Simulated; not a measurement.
# S2Ag2Cu2, a composed functional: a self-consistent calculation at fixed positions

Program: an electronic-structure code (development build), plane waves with its own PAW datasets. The cell is strained, with displaced atoms. It was generated, and needn't be a real material.

## Input

Lengths are in Å, energies in eV and positions fractional. Keys for the starting density, mixing and convergence are left out.

```yaml
crystal:
  lattice:
    - [1.978877, 3.310753, -0.009153]
    - [2.065165, -3.363355, 0.025635]
    - [-0.032437, 0.041735, -8.255752]
  atoms:
    - { symbol: S, position: [0.815993, 0.175414, 0.765756] }
    - { symbol: S, position: [0.219023, 0.818238, 0.247758] }
    - { symbol: Ag, position: [0.013628, 0.004274, 0.996713] }
    - { symbol: Ag, position: [0.014153, 0.028401, 0.502592] }
    - { symbol: Cu, position: [0.479794, 0.539458, 0.749961], spin: 1.0 }
    - { symbol: Cu, position: [0.567471, 0.461201, 0.234234], spin: 1.0 }
kpoints:
  mp_grid: { grid: [3, 3, 1], shift: [0, 0, 0] }
magnetization:
  spin_polarized: true
scf:
  occupations: { method: fermi_dirac, width: 0.0254 }
hamiltonian:
  pseudopotentials: { kind: paw }
  xc:
    exchange: pbe
    correlation: pbe
    exx: { coeff: 0.324, omega: 0.187 }
basis:
  ecutwfc: 420
```

## Result

The hybrid ran on the mesh above. Its free energy and density were then corrected to a 5×5×2 mesh, by adding the change that a PBE run showed between the two meshes.

- Free energy: -30244.2581 eV per cell, -5040.7097 eV per atom (its zero depends on the PAW datasets)
- Valence electrons: 88
- k-points at the start of the run: 5
- Spin: collinear, with every site's spin moment under 0.01 μB

Electrons near each atom are the smooth valence density's integral over a sphere (radii in Å: S 1.32, Ag 1.40, Cu 1.40). The spheres may overlap, only waves up to 11 Å⁻¹ are summed, and the values aren't ionic charges.

| Atom | Electrons |
|---|---|
| S 1 | 5.61 |
| S 2 | 5.51 |
| Ag 3 | 18.16 |
| Ag 4 | 18.01 |
| Cu 5 | 18.73 |
| Cu 6 | 18.72 |

Long-wave Fourier components of the smooth valence density, as the integral over the cell of the density times exp(-iG·r), in electrons:

| h k l | d, Å | Re | Im |
|---|---|---|---|
| 0 0 1 | 8.255 | 2.42 | 0.72 |
| 0 0 2 | 4.128 | -10.0 | -2.44 |
| 0 1 0 | 3.498 | 0.39 | -2.72 |
| 1 0 0 | 3.419 | 0.01 | 1.78 |
| 1 -1 0 | 3.336 | 48.8 | -2.87 |
| 0 1 -1 | 3.235 | 0.88 | 0.88 |
| 0 1 1 | 3.207 | -3.14 | 1.94 |
| 1 0 -1 | 3.160 | -3.92 | 1.07 |
| 1 0 1 | 3.157 | 1.46 | 0.69 |
| 1 -1 1 | 3.104 | -17.4 | 0.57 |
| 1 -1 -1 | 3.082 | 19.2 | -5.80 |
| 0 0 3 | 2.752 | -4.86 | 0.81 |
| 0 1 -2 | 2.685 | 48.2 | -5.49 |
| 0 1 2 | 2.653 | 47.2 | 0.35 |

This state isn't known to be the ground state.
